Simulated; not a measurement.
# Ge4La4, PBE with spin-orbit coupling: a self-consistent calculation at fixed positions

Program: an electronic-structure code (development build), plane waves with its own PAW datasets. The cell is strained, with displaced atoms. It was generated, and needn't be a real material.

## Input

Lengths are in Å, energies in eV and positions fractional. Keys for the starting density, mixing and convergence are left out.

```yaml
crystal:
  lattice:
    - [4.576416, -0.003566, 0.00796]
    - [2.293592, -6.846853, 0.00016]
    - [-0.011777, -0.003743, -6.751239]
  atoms:
    - { symbol: Ge, position: [0.427495, 0.20391, 0.431187] }
    - { symbol: Ge, position: [0.565122, 0.842263, 0.930187] }
    - { symbol: Ge, position: [0.601417, 0.818498, 0.564628] }
    - { symbol: Ge, position: [0.405692, 0.209099, 0.018738] }
    - { symbol: La, position: [0.04551, 0.900442, 0.237486] }
    - { symbol: La, position: [0.90497, 0.088124, 0.758439] }
    - { symbol: La, position: [0.21147, 0.524172, 0.745217] }
    - { symbol: La, position: [0.785718, 0.439787, 0.228396] }
kpoints:
  mp_grid: { grid: [4, 3, 3], shift: [0.0, 0.0, 0.5] }
magnetization:
  noncollinear: true
  spin_orbit: true
scf:
  occupations: { method: fermi_dirac }
hamiltonian:
  pseudopotentials: { kind: paw_fr }
  xc: pbe
basis:
  ecutwfc: 420
```

## Result

- Free energy: -42207.7458 eV per cell, -5275.9682 eV per atom (its zero depends on the PAW datasets)
- Energy extrapolated to zero smearing: -42207.6494 eV per cell
- Valence electrons: 100
- k-points at the start of the run: 19
- Spin: spinor wavefunctions, with every site's spin moment under 0.01 μB

Electrons near each atom are the smooth valence density's integral over a sphere (radii in Å: Ge 1.40, La 1.40). The spheres may overlap, only waves up to 11 Å⁻¹ are summed, and the values aren't ionic charges.

| Atom | Electrons |
|---|---|
| Ge 1 | 12.96 |
| Ge 2 | 13.12 |
| Ge 3 | 12.99 |
| Ge 4 | 13.13 |
| La 5 | 8.26 |
| La 6 | 8.35 |
| La 7 | 8.24 |
| La 8 | 8.25 |

Long-wave Fourier components of the smooth valence density, as its integral over the cell times exp(-iG·r), in electrons:

| h k l | d, Å | Re | Im |
|---|---|---|---|
| 0 1 0 | 6.845 | 17.2 | -3.76 |
| 0 0 1 | 6.751 | 3.01 | 3.78 |
| 0 1 1 | 4.809 | -9.13 | 0.53 |
| 0 1 -1 | 4.804 | 11.8 | -5.08 |
| 1 1 0 | 4.342 | -23.1 | 6.76 |
| 1 0 0 | 4.338 | -25.1 | 1.81 |
| 1 1 -1 | 3.657 | 0.34 | 3.05 |
| 1 0 -1 | 3.656 | 0.85 | 0.36 |
| 1 1 1 | 3.647 | -0.45 | -5.93 |
| 1 0 1 | 3.644 | -1.51 | -5.87 |
| 0 2 0 | 3.422 | -17.0 | 8.86 |
| 0 0 2 | 3.376 | 11.8 | 4.15 |
| 1 2 0 | 3.234 | 14.5 | -1.60 |
| 1 -1 0 | 3.229 | 5.80 | 1.45 |

This state isn't known to be the ground state.
